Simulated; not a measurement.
# WMnS2, a composed functional: a self-consistent calculation at fixed positions

Program: an electronic-structure code (development build), plane waves with its own PAW datasets. The cell is a known structure type with other elements put in, at an estimated volume. It was generated, and needn't be a real material.

## Input

Lengths are in Å, energies in eV and positions fractional. Keys for the starting density, mixing and convergence are left out.

```yaml
crystal:
  lattice:
    - [3.48378867, 0.0, 0.0]
    - [-1.74189384, 3.01705587, 0.0]
    - [-1.74189384, 1.00568529, 6.32374051]
  atoms:
    - { symbol: W, position: [0.5, 0.5, 0.5], spin: 1.0 }
    - { symbol: Mn, position: [0.0, 0.0, 0.0], spin: -4.5 }
    - { symbol: S, position: [0.2667, 0.7333, 0.8001] }
    - { symbol: S, position: [0.7333, 0.2667, 0.1999] }
kpoints:
  mp_grid: { grid: [4, 4, 2], shift: [0, 0, 0] }
magnetization:
  spin_polarized: true
scf:
  occupations: { method: fermi_dirac }
hamiltonian:
  pseudopotentials: { kind: paw }
  xc:
    exchange: pbe
    correlation: pbe
    exx: { coeff: 0.217, omega: 0.126 }
basis:
  ecutwfc: 420
```

## Result

The hybrid ran on the mesh above. Its free energy and density were then corrected to a 6×6×3 mesh, by adding the change that a PBE run showed between the two meshes.

- Free energy: -16087.7147 eV per cell, -4021.9287 eV per atom (its zero depends on the PAW datasets)
- Valence electrons: 41
- k-points at the start of the run: 14
- Spin: collinear
- Total spin moment of the cell: about -6.0 μB

Electrons near each atom are the smooth valence density's integral over a sphere (radii in Å: W 1.40, Mn 1.40, S 1.32). The spheres may overlap, only waves up to 11 Å⁻¹ are summed, and the values aren't ionic charges. The spin moments are the program's own, from other spheres that don't overlap.

| Atom | Electrons | Spin moment, μB |
|---|---|---|
| W 1 | 11.92 | -0.87 |
| Mn 2 | 14.54 | -4.10 |
| S 3 | 5.57 | -0.04 |
| S 4 | 5.57 | -0.04 |

Long-wave Fourier components of the smooth valence density, as its integral over the cell times exp(-iG·r), in electrons:

| h k l | d, Å | Re | Im |
|---|---|---|---|
| 0 0 1 | 6.324 | 4.77 | 0.00 |
| 0 0 2 | 3.162 | 13.8 | 0.00 |
| 1 0 0 | 2.980 | 2.60 | 0.00 |
| 0 1 0 | 2.980 | 2.60 | 0.00 |
| 1 -1 -1 | 2.980 | 2.61 | 0.00 |
| 1 -1 0 | 2.875 | 12.2 | 0.00 |
| 0 1 1 | 2.875 | 12.2 | 0.00 |
| 1 0 -1 | 2.875 | 12.2 | 0.00 |
| 0 1 -1 | 2.546 | 18.5 | 0.00 |
| 1 0 1 | 2.546 | 18.5 | 0.00 |
| 1 -1 -2 | 2.546 | 18.5 | 0.00 |
| 0 1 2 | 2.361 | 1.91 | 0.00 |
| 1 0 -2 | 2.361 | 1.91 | 0.00 |
| 1 -1 1 | 2.361 | 1.94 | 0.00 |

This state isn't known to be the ground state.
